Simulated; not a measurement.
# FeF6Cs2Na, r2SCAN: a self-consistent calculation at fixed positions

Program: an electronic-structure code (development build), plane waves with its own PAW datasets. The cell is a known structure type with other elements put in, at an estimated volume. It was generated, and needn't be a real material.

## Input

Lengths are in Å, energies in eV and positions fractional. Keys for the starting density, mixing and convergence are left out.

```yaml
crystal:
  lattice:
    - [0.0, 4.370171, 4.370171]
    - [4.370171, 0.0, 4.370171]
    - [4.370171, 4.370171, 0.0]
  atoms:
    - { symbol: Fe, position: [0.0, 0.0, 0.0] }
    - { symbol: F, position: [0.7843, 0.2157, 0.2157] }
    - { symbol: F, position: [0.2157, 0.7843, 0.2157] }
    - { symbol: F, position: [0.2157, 0.7843, 0.7843] }
    - { symbol: F, position: [0.7843, 0.2157, 0.7843] }
    - { symbol: F, position: [0.2157, 0.2157, 0.7843] }
    - { symbol: F, position: [0.7843, 0.7843, 0.2157] }
    - { symbol: Cs, position: [0.25, 0.25, 0.25] }
    - { symbol: Cs, position: [0.75, 0.75, 0.75] }
    - { symbol: Na, position: [0.5, 0.5, 0.5] }
kpoints:
  mp_grid: { grid: [4, 4, 4], shift: [0.0, 0.0, 0.0] }
magnetization:
  spin_polarized: false
scf:
  occupations: { method: fermi_dirac }
  lower_state_search: "off"
hamiltonian:
  pseudopotentials: { kind: paw }
  xc: r2scan
basis:
  ecutwfc: 500
```

## Result

- Free energy: -22214.7549 eV per cell, -2221.4755 eV per atom (its zero depends on the PAW datasets)
- Energy extrapolated to zero smearing: -22214.6207 eV per cell
- Valence electrons: 85
- k-points at the start of the run: 8
- Spin: not polarised

Electrons near each atom are the smooth valence density's integral over a sphere (radii in Å: Fe 1.40, F 0.96, Cs 1.40, Na 1.40). The spheres may overlap, only waves up to 11 Å⁻¹ are summed, and the values aren't ionic charges.

| Atom | Electrons |
|---|---|
| Fe 1 | 16.76 |
| F 2 | 6.74 |
| F 3 | 6.74 |
| F 4 | 6.74 |
| F 5 | 6.74 |
| F 6 | 6.74 |
| F 7 | 6.74 |
| Cs 8 | 6.71 |
| Cs 9 | 6.71 |
| Na 10 | 8.18 |

Long-wave Fourier components of the smooth valence density, as the integral over the cell of the density times exp(-iG·r), in electrons:

| h k l | d, Å | Re | Im |
|---|---|---|---|
| 0 0 1 | 5.046 | 14.4 | 0.00 |
| 0 1 0 | 5.046 | 14.4 | 0.00 |
| 1 0 0 | 5.046 | 14.4 | 0.00 |
| 1 1 1 | 5.046 | 14.4 | 0.00 |
| 0 1 1 | 4.370 | 24.1 | 0.00 |
| 1 0 1 | 4.370 | 24.1 | 0.00 |
| 1 1 0 | 4.370 | 24.1 | 0.00 |
| 0 1 -1 | 3.090 | 15.2 | 0.00 |
| 1 0 -1 | 3.090 | 15.2 | 0.00 |
| 1 1 2 | 3.090 | 15.2 | 0.00 |
| 1 2 1 | 3.090 | 15.2 | 0.00 |
| 1 -1 0 | 3.090 | 15.2 | 0.00 |
| 2 1 1 | 3.090 | 15.2 | 0.00 |
| 0 1 2 | 2.635 | 2.30 | 0.00 |

This state isn't known to be the ground state. Spin polarisation was switched off, and a magnetic state may lie much lower.
